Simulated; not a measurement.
# CuHg2Ti, a composed functional: a self-consistent calculation at fixed positions

Program: an electronic-structure code (development build), plane waves with its own PAW datasets. The cell is a known structure type with other elements put in, then strained and with its atoms displaced. It was generated, and needn't be a real material.

## Input

Lengths are in Å, energies in eV and positions fractional. Keys for the starting density, mixing and convergence are left out.

```yaml
crystal:
  lattice:
    - [3.943885, 0.0107, -0.049619]
    - [0.0107, 3.892975, 0.027824]
    - [-0.048543, 0.02722, 3.881681]
  atoms:
    - { symbol: Cu, position: [0.981914, 0.972806, 0.001892] }
    - { symbol: Hg, position: [0.004775, 0.506942, 0.498583] }
    - { symbol: Hg, position: [0.494206, 0.989682, 0.478543] }
    - { symbol: Ti, position: [0.519686, 0.494324, 0.979756] }
kpoints:
  mp_grid: { grid: [5, 5, 5], shift: [0.5, 0.0, 0.0] }
magnetization:
  spin_polarized: false
scf:
  occupations: { method: fermi_dirac }
  lower_state_search: "off"
hamiltonian:
  pseudopotentials: { kind: paw }
  xc:
    exchange: { pbe: { weight: 1.0, kappa: 1.008, mu: 0.2321 } }
    correlation: lyp
basis:
  ecutwfc: 420
```

## Result

- Free energy: -36787.2624 eV per cell, -9196.8156 eV per atom (its zero depends on the PAW datasets)
- Energy extrapolated to zero smearing: -36787.1941 eV per cell
- Valence electrons: 71
- k-points at the start of the run: 63
- Spin: not polarised

Electrons near each atom are the smooth valence density's integral over a sphere (radii in Å: Cu 1.40, Hg 1.40, Ti 1.40). The spheres may overlap, only waves up to 11 Å⁻¹ are summed, and the values aren't ionic charges.

| Atom | Electrons |
|---|---|
| Cu 1 | 18.82 |
| Hg 2 | 19.06 |
| Hg 3 | 19.05 |
| Ti 4 | 11.10 |

Long-wave Fourier components of the smooth valence density, as its integral over the cell times exp(-iG·r), in electrons:

| h k l | d, Å | Re | Im |
|---|---|---|---|
| 1 0 0 | 3.943 | 7.31 | 1.94 |
| 0 1 0 | 3.893 | 7.11 | 4.05 |
| 0 0 1 | 3.881 | -4.88 | -1.21 |
| 1 0 -1 | 2.801 | 7.28 | 2.80 |
| 1 1 0 | 2.778 | -2.95 | 3.02 |
| 0 1 1 | 2.768 | 7.35 | -1.58 |
| 1 -1 0 | 2.762 | -2.50 | -1.72 |
| 1 0 1 | 2.732 | 6.96 | 3.61 |
| 0 1 -1 | 2.729 | 7.01 | 3.38 |
| 1 -1 -1 | 2.280 | 36.5 | -3.64 |
| 1 1 -1 | 2.267 | 35.9 | 1.38 |
| 1 1 1 | 2.251 | 35.6 | 5.12 |
| 1 -1 1 | 2.221 | 35.7 | 0.14 |
| 2 0 0 | 1.972 | 30.6 | 1.46 |

This state isn't known to be the ground state.
